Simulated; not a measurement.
# HgBe2Cl2, PBE: a self-consistent calculation at fixed positions

Program: an electronic-structure code (development build), plane waves with its own PAW datasets. The cell is a known structure type with other elements put in, then strained and with its atoms displaced. It was generated, and needn't be a real material.

## Input

Lengths are in Å, energies in eV and positions fractional. Keys for the starting density, mixing and convergence are left out.

```yaml
crystal:
  lattice:
    - [4.015641, 4.119068, 0.191239]
    - [4.167369, -4.270796, -0.059467]
    - [-0.065886, -0.125353, -4.036163]
  atoms:
    - { symbol: Hg, position: [0.00913, 0.989781, 0.016803] }
    - { symbol: Be, position: [0.261228, 0.756683, 0.007184] }
    - { symbol: Be, position: [0.743801, 0.25518, 0.000115] }
    - { symbol: Cl, position: [0.255475, 0.254342, 0.513876] }
    - { symbol: Cl, position: [0.748068, 0.76931, 0.503581] }
kpoints:
  mp_grid: { grid: [3, 3, 5], shift: [0.5, 0.0, 0.0] }
magnetization:
  spin_polarized: false
scf:
  occupations: { method: fermi_dirac }
  lower_state_search: "off"
hamiltonian:
  pseudopotentials: { kind: paw }
  xc: pbe
basis:
  ecutwfc: 420
```

## Result

- Free energy: -16153.9710 eV per cell, -3230.7942 eV per atom (its zero depends on the PAW datasets)
- Energy extrapolated to zero smearing: -16153.9681 eV per cell
- Valence electrons: 38
- k-points at the start of the run: 23
- Spin: not polarised

Electrons near each atom are the smooth valence density's integral over a sphere (radii in Å: Hg 1.40, Be 1.31, Cl 1.28). The spheres may overlap, only waves up to 11 Å⁻¹ are summed, and the values aren't ionic charges.

| Atom | Electrons |
|---|---|
| Hg 1 | 18.75 |
| Be 2 | 1.55 |
| Be 3 | 1.25 |
| Cl 4 | 6.11 |
| Cl 5 | 6.12 |

Long-wave Fourier components of the smooth valence density, as its integral over the cell times exp(-iG·r), in electrons:

| h k l | d, Å | Re | Im |
|---|---|---|---|
| 0 1 0 | 5.964 | 18.2 | 1.06 |
| 1 0 0 | 5.741 | 17.0 | -1.01 |
| 1 -1 0 | 4.187 | 23.6 | -1.31 |
| 1 1 0 | 4.088 | 7.00 | 0.86 |
| 0 0 1 | 4.029 | 6.87 | -1.11 |
| 1 0 -1 | 3.406 | 13.8 | 0.63 |
| 0 1 1 | 3.369 | 13.8 | -0.55 |
| 0 1 -1 | 3.309 | 12.8 | 2.29 |
| 1 0 1 | 3.200 | 13.5 | -2.19 |
| 1 -1 -1 | 2.997 | 4.77 | -1.12 |
| 0 2 0 | 2.982 | 4.74 | 2.70 |
| 1 1 -1 | 2.920 | 19.6 | 1.15 |
| 2 0 0 | 2.871 | 4.74 | -1.26 |
| 1 1 1 | 2.822 | 18.8 | -2.12 |

This state isn't known to be the ground state.
